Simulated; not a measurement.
# SnLi8O6, PBE: a self-consistent calculation at fixed positions

Program: an electronic-structure code (development build), plane waves with its own PAW datasets. The cell is strained, with displaced atoms. It was generated, and needn't be a real material.

## Input

Lengths are in Å, energies in eV and positions fractional. Keys for the starting density, mixing and convergence are left out.

```yaml
crystal:
  lattice:
    - [2.68905, 4.773391, -0.083414]
    - [-2.906422, 4.89889, 0.017093]
    - [-0.021152, -3.259756, 5.191188]
  atoms:
    - { symbol: Sn, position: [0.037318, 0.009112, 0.005482] }
    - { symbol: Li, position: [0.40669, 0.159164, 0.314588] }
    - { symbol: Li, position: [0.787824, 0.432744, 0.334431] }
    - { symbol: Li, position: [0.084344, 0.767646, 0.296742] }
    - { symbol: Li, position: [0.533393, 0.920614, 0.688112] }
    - { symbol: Li, position: [0.19168, 0.61143, 0.657583] }
    - { symbol: Li, position: [0.875575, 0.226548, 0.68343] }
    - { symbol: Li, position: [0.300012, 0.29196, 0.982156] }
    - { symbol: Li, position: [0.702508, 0.639473, 0.045637] }
    - { symbol: O, position: [0.389195, 0.79935, 0.267205] }
    - { symbol: O, position: [0.091925, 0.360793, 0.23096] }
    - { symbol: O, position: [0.815619, 0.080357, 0.214886] }
    - { symbol: O, position: [0.590625, 0.177379, 0.68033] }
    - { symbol: O, position: [0.906061, 0.613245, 0.756516] }
    - { symbol: O, position: [0.249565, 0.957312, 0.754204] }
kpoints:
  mp_grid: { grid: [4, 4, 4], shift: [0.5, 0.0, 0.5] }
magnetization:
  spin_polarized: false
scf:
  occupations: { method: fermi_dirac }
  lower_state_search: "off"
hamiltonian:
  pseudopotentials: { kind: paw }
  xc: pbe
basis:
  ecutwfc: 420
```

## Result

- Free energy: -11073.8513 eV per cell, -738.2568 eV per atom (its zero depends on the PAW datasets)
- Energy extrapolated to zero smearing: -11073.8513 eV per cell
- Valence electrons: 74
- k-points at the start of the run: 32
- Spin: not polarised

Electrons near each atom are the smooth valence density's integral over a sphere (radii in Å: Sn 1.40, Li 1.40, O 0.95). The spheres may overlap, only waves up to 11 Å⁻¹ are summed, and the values aren't ionic charges.

| Atom | Electrons |
|---|---|
| Sn 1 | 12.96 |
| Li 2 | 5.34 |
| Li 3 | 4.12 |
| Li 4 | 4.04 |
| Li 5 | 5.19 |
| Li 6 | 3.49 |
| Li 7 | 4.41 |
| Li 8 | 3.38 |
| Li 9 | 2.84 |
| O 10 | 5.68 |
| O 11 | 5.87 |
| O 12 | 5.77 |
| O 13 | 5.67 |
| O 14 | 5.62 |
| O 15 | 5.72 |

Long-wave Fourier components of the smooth valence density, as the integral over the cell of the density times exp(-iG·r), in electrons:

| h k l | d, Å | Re | Im |
|---|---|---|---|
| 0 0 1 | 5.166 | 8.97 | -1.11 |
| 0 1 0 | 4.737 | 15.3 | -2.96 |
| 1 1 -1 | 4.633 | 10.5 | -0.77 |
| 1 0 0 | 4.490 | 12.1 | -3.54 |
| 1 0 -1 | 4.118 | 13.2 | 0.25 |
| 0 1 -1 | 4.117 | 9.89 | -1.64 |
| 1 1 0 | 4.073 | 4.44 | -5.30 |
| 0 1 1 | 3.085 | 4.75 | 1.29 |
| 1 1 -2 | 3.045 | 2.77 | 2.74 |
| 1 0 1 | 2.946 | 8.08 | -4.44 |
| 1 2 -1 | 2.847 | -6.15 | 1.11 |
| 1 -1 0 | 2.794 | -5.57 | -3.08 |
| 2 1 -1 | 2.738 | -7.88 | 0.65 |
| 1 0 -2 | 2.642 | -1.26 | -0.26 |

This state isn't known to be the ground state.
